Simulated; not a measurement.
# H2BaGa2, a composed functional: a self-consistent calculation at fixed positions

Program: an electronic-structure code (development build), plane waves with its own PAW datasets. The cell matches entry 4123998 of the Crystallography Open Database, at 1.017 times its volume per atom.

## Input

Lengths are in Å, energies in eV and positions fractional. Keys for the starting density, mixing and convergence are left out.

```yaml
crystal:
  lattice:
    - [2.277196, 3.944217, 0.0]
    - [-2.277196, 3.944217, 0.0]
    - [0.0, 0.0, 4.927003]
  atoms:
    - { symbol: H, position: [0.3333, 0.3334, 0.1232] }
    - { symbol: H, position: [0.6667, 0.6666, 0.8768] }
    - { symbol: Ba, position: [0.0, 0.0, 0.0] }
    - { symbol: Ga, position: [0.3333, 0.3334, 0.468] }
    - { symbol: Ga, position: [0.6667, 0.6666, 0.532] }
kpoints:
  mp_grid: { grid: [5, 5, 4], shift: [0.0, 0.0, 0.0] }
magnetization:
  spin_polarized: false
scf:
  occupations: { method: cold, width: 0.2351 }
  lower_state_search: "off"
hamiltonian:
  pseudopotentials: { kind: paw }
  xc: { exchange: rpw86, correlation: pbe }
basis:
  ecutwfc: 420
```

## Result

- Free energy: -13666.7368 eV per cell, -2733.3474 eV per atom (its zero depends on the PAW datasets)
- Energy extrapolated to zero smearing: -13666.7368 eV per cell
- Valence electrons: 38
- k-points at the start of the run: 33
- Spin: not polarised

Electrons near each atom are the smooth valence density's integral over a sphere (radii in Å: H 0.66, Ba 1.40, Ga 1.40). The spheres may overlap, only waves up to 11 Å⁻¹ are summed, and the values aren't ionic charges.

| Atom | Electrons |
|---|---|
| H 1 | 0.69 |
| H 2 | 0.69 |
| Ba 3 | 7.35 |
| Ga 4 | 12.13 |
| Ga 5 | 12.13 |

Long-wave Fourier components of the smooth valence density, as its integral over the cell times exp(-iG·r), in electrons:

| h k l | d, Å | Re | Im |
|---|---|---|---|
| 0 0 1 | 4.927 | -14.3 | 0.00 |
| 0 1 0 | 3.944 | -6.13 | 0.00 |
| 1 0 0 | 3.944 | -6.12 | 0.00 |
| 1 1 0 | 3.944 | -6.12 | 0.00 |
| 0 1 1 | 3.079 | 8.00 | 0.00 |
| 0 1 -1 | 3.079 | 16.2 | 0.00 |
| 1 0 1 | 3.079 | 7.99 | 0.00 |
| 1 0 -1 | 3.079 | 16.2 | 0.00 |
| 1 1 1 | 3.079 | 16.2 | 0.00 |
| 1 1 -1 | 3.079 | 7.99 | 0.00 |
| 0 0 2 | 2.463 | 17.1 | 0.00 |
| 1 2 0 | 2.277 | 18.0 | 0.00 |
| 1 -1 0 | 2.277 | 18.0 | 0.00 |
| 2 1 0 | 2.277 | 18.0 | 0.00 |

This state isn't known to be the ground state.
